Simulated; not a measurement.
# BaMg2Li2Si2, r2SCAN: a self-consistent calculation at fixed positions

Program: an electronic-structure code (development build), plane waves with its own PAW datasets. The cell is disordered. It was generated, and needn't be a real material.

## Input

Lengths are in Å, energies in eV and positions fractional. Keys for the starting density, mixing and convergence are left out.

```yaml
crystal:
  lattice:
    - [4.996791, -0.138485, -0.455403]
    - [-0.602713, 6.406883, 1.160397]
    - [0.160729, 1.060698, 5.618452]
  atoms:
    - { symbol: Ba, position: [0.736949, 0.016763, 0.572913] }
    - { symbol: Mg, position: [0.615553, 0.61336, 0.302291] }
    - { symbol: Mg, position: [0.191662, 0.688763, 0.89125] }
    - { symbol: Li, position: [0.008088, 0.237023, 0.021509] }
    - { symbol: Li, position: [0.442048, 0.032985, 0.047015] }
    - { symbol: Si, position: [0.142468, 0.73102, 0.392684] }
    - { symbol: Si, position: [0.606419, 0.465887, 0.910078] }
kpoints:
  mp_grid: { grid: [4, 3, 4], shift: [0.0, 0.5, 0.0] }
magnetization:
  spin_polarized: false
scf:
  occupations: { method: fermi_dirac }
  lower_state_search: "off"
hamiltonian:
  pseudopotentials: { kind: paw }
  xc: r2scan
basis:
  ecutwfc: 500
```

## Result

- Free energy: -11505.3868 eV per cell, -1643.6267 eV per atom (its zero depends on the PAW datasets)
- Energy extrapolated to zero smearing: -11505.3484 eV per cell
- Valence electrons: 44
- k-points at the start of the run: 26
- Spin: not polarised

Electrons near each atom are the smooth valence density's integral over a sphere (radii in Å: Ba 1.40, Mg 1.40, Li 1.40, Si 1.40). The spheres may overlap, only waves up to 11 Å⁻¹ are summed, and the values aren't ionic charges.

| Atom | Electrons |
|---|---|
| Ba 1 | 7.38 |
| Mg 2 | 8.89 |
| Mg 3 | 8.93 |
| Li 4 | 2.56 |
| Li 5 | 2.75 |
| Si 6 | 3.07 |
| Si 7 | 3.10 |

Long-wave Fourier components of the smooth valence density, as its integral over the cell times exp(-iG·r), in electrons:

| h k l | d, Å | Re | Im |
|---|---|---|---|
| 0 1 0 | 6.073 | -3.50 | 12.7 |
| 0 0 1 | 5.350 | 2.86 | -1.07 |
| 1 0 0 | 4.973 | -4.17 | 2.65 |
| 0 1 1 | 4.963 | -3.60 | 4.49 |
| 1 -1 0 | 4.095 | -2.95 | 3.34 |
| 1 -1 -1 | 3.736 | -4.76 | 6.94 |
| 1 0 -1 | 3.679 | -3.23 | -15.9 |
| 1 1 0 | 3.640 | 7.54 | 0.35 |
| 1 0 1 | 3.606 | 8.10 | -4.15 |
| 0 1 -1 | 3.461 | -4.55 | -3.82 |
| 1 1 1 | 3.325 | -8.83 | 2.28 |
| 0 2 1 | 3.155 | -9.93 | -2.91 |
| 0 2 0 | 3.037 | -0.91 | -13.4 |
| 1 -1 1 | 2.917 | -8.66 | -12.1 |

This state isn't known to be the ground state.
